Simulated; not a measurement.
# TaSe2, Hartree-Fock: a self-consistent calculation at fixed positions

Program: an electronic-structure code (development build), plane waves with its own PAW datasets. The cell is a known structure type with other elements put in, at an estimated volume. It was generated, and needn't be a real material.

## Input

Lengths are in Å, energies in eV and positions fractional. Keys for the starting density, mixing and convergence are left out.

```yaml
crystal:
  lattice:
    - [1.771725, 3.068713, 0.0]
    - [-1.771725, 3.068713, 0.0]
    - [0.0, -2.045808, 6.507001]
  atoms:
    - { symbol: Ta, position: [0.0, 0.0, 0.0] }
    - { symbol: Se, position: [0.25, 0.25, 0.75] }
    - { symbol: Se, position: [0.75, 0.75, 0.25] }
kpoints:
  mp_grid: { grid: [4, 4, 2], shift: [0, 0, 0] }
magnetization:
  spin_polarized: false
scf:
  occupations: { method: fermi_dirac }
hamiltonian:
  pseudopotentials: { kind: paw }
  xc: hf
basis:
  ecutwfc: 420
```

## Result

The hybrid ran on the mesh above. Its free energy and density were then corrected to a 6×6×3 mesh, by adding the change that a PBE run showed between the two meshes.

- Free energy: -20666.6647 eV per cell, -6888.8882 eV per atom (its zero depends on the PAW datasets)
- Valence electrons: 45
- k-points at the start of the run: 14
- Spin: not polarised

Electrons near each atom are the smooth valence density's integral over a sphere (radii in Å: Ta 1.40, Se 1.40). The spheres may overlap, only waves up to 11 Å⁻¹ are summed, and the values aren't ionic charges.

| Atom | Electrons |
|---|---|
| Ta 1 | 10.93 |
| Se 2 | 15.20 |
| Se 3 | 15.20 |

Long-wave Fourier components of the smooth valence density, as its integral over the cell times exp(-iG·r), in electrons:

| h k l | d, Å | Re | Im |
|---|---|---|---|
| 0 0 1 | 6.507 | 10.8 | 0.00 |
| 0 0 2 | 3.253 | -16.0 | 0.00 |
| 0 1 0 | 3.031 | 6.46 | 0.00 |
| 1 0 0 | 3.031 | 6.46 | 0.00 |
| 1 1 -1 | 3.031 | 6.46 | 0.00 |
| 1 1 0 | 2.927 | -15.3 | 0.00 |
| 0 1 -1 | 2.927 | -15.3 | 0.00 |
| 1 0 -1 | 2.927 | -15.3 | 0.00 |
| 0 1 1 | 2.598 | 24.9 | 0.00 |
| 1 1 -2 | 2.598 | 24.9 | 0.00 |
| 1 0 1 | 2.598 | 24.9 | 0.00 |
| 1 1 1 | 2.413 | 4.62 | 0.00 |
| 0 1 -2 | 2.413 | 4.59 | 0.00 |
| 1 0 -2 | 2.413 | 4.59 | 0.00 |

This state isn't known to be the ground state.
